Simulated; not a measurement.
# Ga2H2Ba, r2SCAN with spin-orbit coupling: a self-consistent calculation at fixed positions

Program: an electronic-structure code (development build), plane waves with its own PAW datasets. The cell is a known structure type with other elements put in, at an estimated volume. It was generated, and needn't be a real material.

## Input

Lengths are in Å, energies in eV and positions fractional. Keys for the starting density, mixing and convergence are left out.

```yaml
crystal:
  lattice:
    - [2.238393, 3.877007, 0.0]
    - [-2.238393, 3.877007, 0.0]
    - [0.0, 0.0, 4.788404]
  atoms:
    - { symbol: Ga, position: [0.3333, 0.3334, 0.4656] }
    - { symbol: Ga, position: [0.6667, 0.6666, 0.5344] }
    - { symbol: H, position: [0.3333, 0.3334, 0.1067] }
    - { symbol: H, position: [0.6667, 0.6666, 0.8933] }
    - { symbol: Ba, position: [0.0, 0.0, 0.0] }
kpoints:
  mp_grid: { grid: [5, 5, 4], shift: [0.0, 0.0, 0.5] }
magnetization:
  noncollinear: true
  spin_orbit: true
scf:
  occupations: { method: fermi_dirac, width: 0.0144 }
hamiltonian:
  pseudopotentials: { kind: paw_fr }
  xc: r2scan
basis:
  ecutwfc: 500
```

## Result

- Free energy: -13561.1953 eV per cell, -2712.2391 eV per atom (its zero depends on the PAW datasets)
- Energy extrapolated to zero smearing: -13561.1947 eV per cell
- Valence electrons: 38
- k-points at the start of the run: 30
- Spin: spinor wavefunctions, with every site's spin moment under 0.01 μB

Electrons near each atom are the smooth valence density's integral over a sphere (radii in Å: Ga 1.40, H 0.66, Ba 1.40). The spheres may overlap, only waves up to 11 Å⁻¹ are summed, and the values aren't ionic charges.

| Atom | Electrons |
|---|---|
| Ga 1 | 12.21 |
| Ga 2 | 12.21 |
| H 3 | 0.68 |
| H 4 | 0.68 |
| Ba 5 | 7.37 |

Long-wave Fourier components of the smooth valence density, as its integral over the cell times exp(-iG·r), in electrons:

| h k l | d, Å | Re | Im |
|---|---|---|---|
| 0 0 1 | 4.788 | -14.1 | 0.00 |
| 0 1 0 | 3.877 | -6.14 | 0.00 |
| 1 0 0 | 3.877 | -6.13 | 0.00 |
| 1 1 0 | 3.877 | -6.13 | 0.00 |
| 0 1 1 | 3.013 | 7.60 | 0.00 |
| 0 1 -1 | 3.013 | 16.0 | 0.00 |
| 1 0 1 | 3.013 | 7.59 | 0.00 |
| 1 0 -1 | 3.013 | 16.0 | 0.00 |
| 1 1 1 | 3.013 | 16.0 | 0.00 |
| 1 1 -1 | 3.013 | 7.59 | 0.00 |
| 0 0 2 | 2.394 | 16.8 | 0.00 |
| 1 2 0 | 2.238 | 17.7 | 0.00 |
| 1 -1 0 | 2.238 | 17.7 | 0.00 |
| 2 1 0 | 2.238 | 17.7 | 0.00 |

This state isn't known to be the ground state.
